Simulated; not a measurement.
# NaSb2O6, PBE: a self-consistent calculation at fixed positions

Program: an electronic-structure code (development build), plane waves with its own PAW datasets. The cell is a crystal's, with a point defect. It was generated, and needn't be a real material.

## Input

Lengths are in Å, energies in eV and positions fractional. Keys for the starting density, mixing and convergence are left out.

```yaml
crystal:
  lattice:
    - [2.356141, 4.502437, 0.088508]
    - [-2.63689, 4.664527, 0.136152]
    - [0.045852, -2.925707, 5.587712]
  atoms:
    - { symbol: Na, position: [0.350504, 0.362124, 0.076445] }
    - { symbol: Sb, position: [0.84185, 0.853691, 0.519415] }
    - { symbol: Sb, position: [0.166737, 0.144527, 0.481792] }
    - { symbol: O, position: [0.817308, 0.033464, 0.293453] }
    - { symbol: O, position: [0.443452, 0.8076, 0.291312] }
    - { symbol: O, position: [0.044509, 0.435683, 0.290999] }
    - { symbol: O, position: [0.206511, 0.947184, 0.713553] }
    - { symbol: O, position: [0.563584, 0.19797, 0.711734] }
    - { symbol: O, position: [0.95427, 0.573754, 0.712865] }
kpoints:
  mp_grid: { grid: [4, 4, 3], shift: [0.0, 0.0, 0.5] }
magnetization:
  spin_polarized: false
scf:
  occupations: { method: fermi_dirac }
  lower_state_search: "off"
hamiltonian:
  pseudopotentials: { kind: paw }
  xc: pbe
total_charge: -1
basis:
  ecutwfc: 420
```

## Result

- Free energy: -17850.3851 eV per cell, -1983.3761 eV per atom (its zero depends on the PAW datasets)
- Energy extrapolated to zero smearing: -17850.3851 eV per cell
- Valence electrons: 76
- k-points at the start of the run: 26
- Spin: not polarised

Electrons near each atom are the smooth valence density's integral over a sphere (radii in Å: Na 1.40, Sb 1.40, O 0.95). The spheres may overlap, only waves up to 11 Å⁻¹ are summed, and the values aren't ionic charges.

| Atom | Electrons |
|---|---|
| Na 1 | 8.37 |
| Sb 2 | 14.13 |
| Sb 3 | 14.06 |
| O 4 | 5.81 |
| O 5 | 5.80 |
| O 6 | 5.74 |
| O 7 | 5.74 |
| O 8 | 5.76 |
| O 9 | 5.70 |

Long-wave Fourier components of the smooth valence density, as its integral over the cell times exp(-iG·r), in electrons:

| h k l | d, Å | Re | Im |
|---|---|---|---|
| 0 0 1 | 5.657 | -25.6 | -3.39 |
| 0 1 0 | 4.387 | 12.7 | -4.78 |
| 1 1 -1 | 4.365 | 9.64 | 5.01 |
| 1 0 0 | 4.146 | 10.7 | -6.29 |
| 1 1 0 | 4.106 | -13.3 | 7.47 |
| 0 1 -1 | 3.914 | -15.8 | -7.18 |
| 1 0 -1 | 3.799 | -13.3 | -6.43 |
| 0 1 1 | 3.145 | -17.6 | -2.89 |
| 1 1 -2 | 3.041 | -14.6 | 2.62 |
| 1 0 1 | 3.021 | -15.1 | -3.26 |
| 0 0 2 | 2.829 | -2.91 | -4.79 |
| 1 1 1 | 2.788 | 3.58 | 6.34 |
| 1 2 -1 | 2.676 | 9.63 | -0.28 |
| 0 1 -2 | 2.662 | 6.40 | -6.87 |

This state isn't known to be the ground state.
